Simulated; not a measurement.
# Cs2Pt, LDA with spin-orbit coupling: a self-consistent calculation at fixed positions

Program: an electronic-structure code (development build), plane waves with its own PAW datasets. The cell is a known structure type with other elements put in, at an estimated volume. It was generated, and needn't be a real material.

## Input

Lengths are in Å, energies in eV and positions fractional. Keys for the starting density, mixing and convergence are left out.

```yaml
crystal:
  lattice:
    - [2.158872, 3.739272, 0.0]
    - [-2.158872, 3.739272, 0.0]
    - [0.0, -2.492848, 6.421832]
  atoms:
    - { symbol: Cs, position: [0.256, 0.256, 0.768] }
    - { symbol: Cs, position: [0.744, 0.744, 0.232] }
    - { symbol: Pt, position: [0.0, 0.0, 0.0] }
kpoints:
  mp_grid: { grid: [5, 5, 3], shift: [0.0, 0.0, 0.0] }
magnetization:
  noncollinear: true
  spin_orbit: true
scf:
  occupations: { method: gaussian, width: 0.0104 }
hamiltonian:
  pseudopotentials: { kind: paw_fr }
  xc: lda
basis:
  ecutwfc: 420
```

## Result

- Free energy: -23294.9941 eV per cell, -7764.9980 eV per atom (its zero depends on the PAW datasets)
- Energy extrapolated to zero smearing: -23294.9941 eV per cell
- Valence electrons: 36
- k-points at the start of the run: 24
- Spin: spinor wavefunctions, with every site's spin moment under 0.01 μB

Electrons near each atom are the smooth valence density's integral over a sphere (radii in Å: Cs 1.40, Pt 1.40). The spheres may overlap, only waves up to 11 Å⁻¹ are summed, and the values aren't ionic charges.

| Atom | Electrons |
|---|---|
| Cs 1 | 6.80 |
| Cs 2 | 6.80 |
| Pt 3 | 17.19 |

Long-wave Fourier components of the smooth valence density, as its integral over the cell times exp(-iG·r), in electrons:

| h k l | d, Å | Re | Im |
|---|---|---|---|
| 0 0 1 | 6.422 | 17.8 | 0.00 |
| 0 1 0 | 3.671 | 12.7 | 0.00 |
| 1 0 0 | 3.671 | 12.7 | 0.00 |
| 1 1 -1 | 3.671 | 12.7 | 0.00 |
| 0 1 -1 | 3.486 | 4.67 | 0.00 |
| 1 1 0 | 3.486 | 4.67 | 0.00 |
| 1 0 -1 | 3.486 | 4.67 | 0.00 |
| 0 0 2 | 3.211 | 4.96 | 0.00 |
| 0 1 1 | 2.954 | 16.5 | 0.00 |
| 1 0 1 | 2.954 | 16.5 | 0.00 |
| 1 1 -2 | 2.954 | 16.5 | 0.00 |
| 0 1 -2 | 2.683 | 8.99 | 0.00 |
| 1 0 -2 | 2.683 | 8.99 | 0.00 |
| 1 1 1 | 2.683 | 8.99 | 0.00 |

This state isn't known to be the ground state.
